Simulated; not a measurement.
# Ni2GaNb, PBE: a self-consistent calculation at fixed positions

Program: an electronic-structure code (development build), plane waves with its own PAW datasets. The cell is a known structure type with other elements put in, at an estimated volume. It was generated, and needn't be a real material.

## Input

Lengths are in Å, energies in eV and positions fractional. Keys for the starting density, mixing and convergence are left out.

```yaml
crystal:
  lattice:
    - [0.0, 2.992671, 2.992671]
    - [2.992671, 0.0, 2.992671]
    - [2.992671, 2.992671, 0.0]
  atoms:
    - { symbol: Ni, position: [0.25, 0.25, 0.25] }
    - { symbol: Ni, position: [0.75, 0.75, 0.75] }
    - { symbol: Ga, position: [0.0, 0.0, 0.0] }
    - { symbol: Nb, position: [0.5, 0.5, 0.5] }
kpoints:
  mp_grid: { grid: [5, 5, 5], shift: [0.0, 0.0, 0.0] }
magnetization:
  spin_polarized: false
scf:
  occupations: { method: fermi_dirac, width: 0.0395 }
  lower_state_search: "off"
hamiltonian:
  pseudopotentials: { kind: paw }
  xc: pbe
basis:
  ecutwfc: 420
```

## Result

- Free energy: -20016.1827 eV per cell, -5004.0457 eV per atom (its zero depends on the PAW datasets)
- Energy extrapolated to zero smearing: -20016.1773 eV per cell
- Valence electrons: 62
- k-points at the start of the run: 10
- Spin: not polarised

Electrons near each atom are the smooth valence density's integral over a sphere (radii in Å: Ni 1.38, Ga 1.40, Nb 1.40). The spheres may overlap, only waves up to 11 Å⁻¹ are summed, and the values aren't ionic charges.

| Atom | Electrons |
|---|---|
| Ni 1 | 18.01 |
| Ni 2 | 18.01 |
| Ga 3 | 12.46 |
| Nb 4 | 11.48 |

Long-wave Fourier components of the smooth valence density, as the integral over the cell of the density times exp(-iG·r), in electrons:

| h k l | d, Å | Re | Im |
|---|---|---|---|
| 0 0 1 | 3.456 | 1.98 | 0.00 |
| 0 1 0 | 3.456 | 1.98 | 0.00 |
| 1 0 0 | 3.456 | 1.98 | 0.00 |
| 1 1 1 | 3.456 | 1.98 | 0.00 |
| 0 1 1 | 2.993 | -11.4 | 0.00 |
| 1 0 1 | 2.993 | -11.4 | 0.00 |
| 1 1 0 | 2.993 | -11.4 | 0.00 |
| 1 2 1 | 2.116 | 33.2 | 0.00 |
| 2 1 1 | 2.116 | 33.2 | 0.00 |
| 0 1 -1 | 2.116 | 33.2 | 0.00 |
| 1 0 -1 | 2.116 | 33.2 | 0.00 |
| 1 1 2 | 2.116 | 33.2 | 0.00 |
| 1 -1 0 | 2.116 | 33.2 | 0.00 |
| 0 1 2 | 1.805 | 3.39 | 0.00 |

This state isn't known to be the ground state. Spin polarisation was switched off, and a magnetic state may lie much lower.
